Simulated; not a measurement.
# I8Zn4, revPBE: a self-consistent calculation at fixed positions

Program: an electronic-structure code (development build), plane waves with its own PAW datasets. The cell is a crystal's, with a point defect. It was generated, and needn't be a real material. It carries a charge of +2 e.

## Input

Lengths are in Å, energies in eV and positions fractional. Keys for the starting density, mixing and convergence are left out.

```yaml
crystal:
  lattice:
    - [6.408874, 3.745204, -0.250181]
    - [-4.241549, 7.436655, -0.210909]
    - [4.15347, -0.238232, 6.543972]
  atoms:
    - { symbol: I, position: [0.038512, 0.977422, 0.944826] }
    - { symbol: Zn, position: [0.961702, 0.461404, 0.008126] }
    - { symbol: Zn, position: [0.478101, 0.265015, 0.009712] }
    - { symbol: Zn, position: [0.494112, 0.76701, 0.981324] }
    - { symbol: I, position: [0.024635, 0.340789, 0.252769] }
    - { symbol: I, position: [0.045107, 0.783364, 0.234975] }
    - { symbol: I, position: [0.5093, 0.065242, 0.267274] }
    - { symbol: I, position: [0.559602, 0.540724, 0.240629] }
    - { symbol: Zn, position: [0.480693, 0.419696, 0.738157] }
    - { symbol: I, position: [0.449198, 0.927973, 0.763379] }
    - { symbol: I, position: [0.955706, 0.195973, 0.723799] }
    - { symbol: I, position: [0.984176, 0.696712, 0.734713] }
kpoints:
  mp_grid: { grid: [3, 3, 3], shift: [0.5, 0.0, 0.0] }
magnetization:
  spin_polarized: false
scf:
  occupations: { method: gaussian, width: 0.0286 }
  lower_state_search: "off"
hamiltonian:
  pseudopotentials: { kind: paw }
  xc: revpbe
total_charge: 2
basis:
  ecutwfc: 420
```

## Result

- Free energy: -73457.7312 eV per cell, -6121.4776 eV per atom (its zero depends on the PAW datasets)
- Energy extrapolated to zero smearing: -73457.7282 eV per cell
- Valence electrons: 182
- k-points at the start of the run: 14
- Spin: not polarised

Electrons near each atom are the smooth valence density's integral over a sphere (radii in Å: I 1.40, Zn 1.40). The spheres may overlap, only waves up to 11 Å⁻¹ are summed, and the values aren't ionic charges.

| Atom | Electrons |
|---|---|
| I 1 | 14.97 |
| Zn 2 | 10.99 |
| Zn 3 | 10.77 |
| Zn 4 | 10.82 |
| I 5 | 15.02 |
| I 6 | 14.98 |
| I 7 | 14.98 |
| I 8 | 15.02 |
| Zn 9 | 10.75 |
| I 10 | 15.06 |
| I 11 | 15.02 |
| I 12 | 15.02 |

Long-wave Fourier components of the smooth valence density, as the integral over the cell of the density times exp(-iG·r), in electrons:

| h k l | d, Å | Re | Im |
|---|---|---|---|
| 0 1 0 | 8.023 | 2.93 | 0.71 |
| 1 0 0 | 6.654 | 7.94 | -3.40 |
| 0 0 1 | 6.599 | 43.4 | 0.47 |
| 0 1 -1 | 6.288 | 7.00 | -11.6 |
| 1 0 1 | 6.285 | 1.80 | 3.64 |
| 1 1 0 | 5.595 | 0.32 | -8.83 |
| 1 -1 1 | 5.437 | -2.79 | -2.58 |
| 1 -1 0 | 4.752 | -8.88 | -13.7 |
| 1 1 1 | 4.570 | 6.83 | 2.97 |
| 0 1 1 | 4.398 | -1.47 | 16.1 |
| 0 2 -1 | 4.128 | 4.87 | 21.2 |
| 1 1 -1 | 4.018 | -1.20 | -14.7 |
| 0 2 0 | 4.011 | -2.35 | 15.2 |
| 1 0 -1 | 3.899 | -1.73 | -8.48 |

This state isn't known to be the ground state.
